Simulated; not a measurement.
# ThGe, ωPBEh with spin-orbit coupling: a self-consistent calculation at fixed positions

Program: an electronic-structure code (development build), plane waves with its own PAW datasets. The cell is strained, with displaced atoms. It was generated, and needn't be a real material.

## Input

Lengths are in Å, energies in eV and positions fractional. Keys for the starting density, mixing and convergence are left out.

```yaml
crystal:
  lattice:
    - [0.127089, 3.056266, 3.082731]
    - [3.076243, 0.116587, 3.093234]
    - [3.156504, 3.147028, 0.036326]
  atoms:
    - { symbol: Th, position: [0.500481, 0.454214, 0.516322] }
    - { symbol: Ge, position: [0.995559, 0.944628, 0.002742] }
kpoints:
  mp_grid: { grid: [3, 3, 3], shift: [0, 0, 0] }
magnetization:
  noncollinear: true
  spin_orbit: true
scf:
  occupations: { method: cold, width: 0.0499 }
hamiltonian:
  pseudopotentials: { kind: paw_fr }
  xc: wpbeh
basis:
  ecutwfc: 420
```

## Result

The hybrid ran on the mesh above. Its free energy and density were then corrected to a 5×5×5 mesh, by adding the change that a PBE run showed between the two meshes.

- Free energy: -17550.3188 eV per cell, -8775.1594 eV per atom (its zero depends on the PAW datasets)
- Valence electrons: 26
- k-points at the start of the run: 14
- Spin: spinor wavefunctions, with every site's spin moment under 0.01 μB

Electrons near each atom are the smooth valence density's integral over a sphere (radii in Å: Th 1.40, Ge 1.40). The spheres may overlap, only waves up to 11 Å⁻¹ are summed, and the values aren't ionic charges.

| Atom | Electrons |
|---|---|
| Th 1 | 8.38 |
| Ge 2 | 13.14 |

Long-wave Fourier components of the smooth valence density, as its integral over the cell times exp(-iG·r), in electrons:

| h k l | d, Å | Re | Im |
|---|---|---|---|
| 1 1 1 | 3.635 | 4.97 | 2.86 |
| 0 0 1 | 3.579 | 5.64 | 0.34 |
| 0 1 0 | 3.454 | 5.26 | 2.22 |
| 1 0 0 | 3.438 | 5.71 | 0.31 |
| 1 1 0 | 3.070 | 12.9 | 4.71 |
| 0 1 1 | 3.047 | 13.0 | 3.90 |
| 1 0 1 | 3.038 | 13.5 | -0.28 |
| 1 1 2 | 2.228 | 9.09 | 2.77 |
| 1 2 1 | 2.179 | 7.28 | 5.74 |
| 2 1 1 | 2.168 | 8.64 | 3.18 |
| 0 1 -1 | 2.151 | 8.53 | 3.30 |
| 1 0 -1 | 2.147 | 9.11 | 0.49 |
| 1 -1 0 | 2.082 | 8.32 | -2.72 |
| 1 2 2 | 1.883 | 4.56 | 4.09 |

A later search on this cell and these settings reached a state 2.5 meV per atom lower, so the state above isn't the ground state.
